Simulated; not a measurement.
# Sc2Hg6, r2SCAN: a self-consistent calculation at fixed positions

Program: an electronic-structure code (development build), plane waves with its own PAW datasets. The cell is a known structure type with other elements put in, then strained and with its atoms displaced. It was generated, and needn't be a real material.

## Input

Lengths are in Å, energies in eV and positions fractional. Keys for the starting density, mixing and convergence are left out.

```yaml
crystal:
  lattice:
    - [3.173406, 5.658329, -0.049068]
    - [-3.539881, 5.869913, -0.171971]
    - [0.094226, -0.09784, 4.911748]
  atoms:
    - { symbol: Sc, position: [0.346573, 0.341139, 0.259548] }
    - { symbol: Sc, position: [0.652309, 0.692969, 0.749772] }
    - { symbol: Hg, position: [0.824265, 0.842631, 0.254347] }
    - { symbol: Hg, position: [0.186608, 0.653927, 0.745678] }
    - { symbol: Hg, position: [0.333234, 0.846135, 0.264422] }
    - { symbol: Hg, position: [0.182488, 0.168413, 0.755786] }
    - { symbol: Hg, position: [0.825823, 0.313648, 0.255148] }
    - { symbol: Hg, position: [0.66367, 0.178429, 0.73763] }
kpoints:
  mp_grid: { grid: [3, 3, 4], shift: [0.5, 0.5, 0.0] }
magnetization:
  spin_polarized: false
scf:
  occupations: { method: gaussian, width: 0.0705 }
  lower_state_search: "off"
hamiltonian:
  pseudopotentials: { kind: paw }
  xc: r2scan
basis:
  ecutwfc: 500
```

## Result

- Free energy: -87249.8620 eV per cell, -10906.2327 eV per atom (its zero depends on the PAW datasets)
- Energy extrapolated to zero smearing: -87249.8559 eV per cell
- Valence electrons: 142
- k-points at the start of the run: 19
- Spin: not polarised

Electrons near each atom are the smooth valence density's integral over a sphere (radii in Å: Sc 1.40, Hg 1.40). The spheres may overlap, only waves up to 11 Å⁻¹ are summed, and the values aren't ionic charges.

| Atom | Electrons |
|---|---|
| Sc 1 | 9.29 |
| Sc 2 | 9.25 |
| Hg 3 | 18.60 |
| Hg 4 | 18.61 |
| Hg 5 | 18.61 |
| Hg 6 | 18.59 |
| Hg 7 | 18.60 |
| Hg 8 | 18.63 |

Long-wave Fourier components of the smooth valence density, as its integral over the cell times exp(-iG·r), in electrons:

| h k l | d, Å | Re | Im |
|---|---|---|---|
| 0 1 0 | 5.953 | 10.9 | -2.82 |
| 1 1 0 | 5.752 | 9.93 | 2.10 |
| 1 0 0 | 5.639 | 1.64 | -1.11 |
| 0 0 1 | 4.907 | -4.15 | 0.01 |
| 0 1 -1 | 3.885 | -12.3 | 3.65 |
| 1 1 -1 | 3.804 | 10.1 | 1.57 |
| 1 0 1 | 3.723 | 17.0 | -2.23 |
| 0 1 1 | 3.695 | 11.0 | -4.34 |
| 1 0 -1 | 3.680 | -14.5 | 1.51 |
| 1 1 1 | 3.666 | -13.2 | -3.33 |
| 1 2 0 | 3.421 | -13.8 | -8.89 |
| 1 -1 0 | 3.350 | -13.7 | 3.31 |
| 2 1 0 | 3.243 | -13.9 | 2.88 |
| 0 2 0 | 2.976 | -43.8 | 1.56 |

This state isn't known to be the ground state.
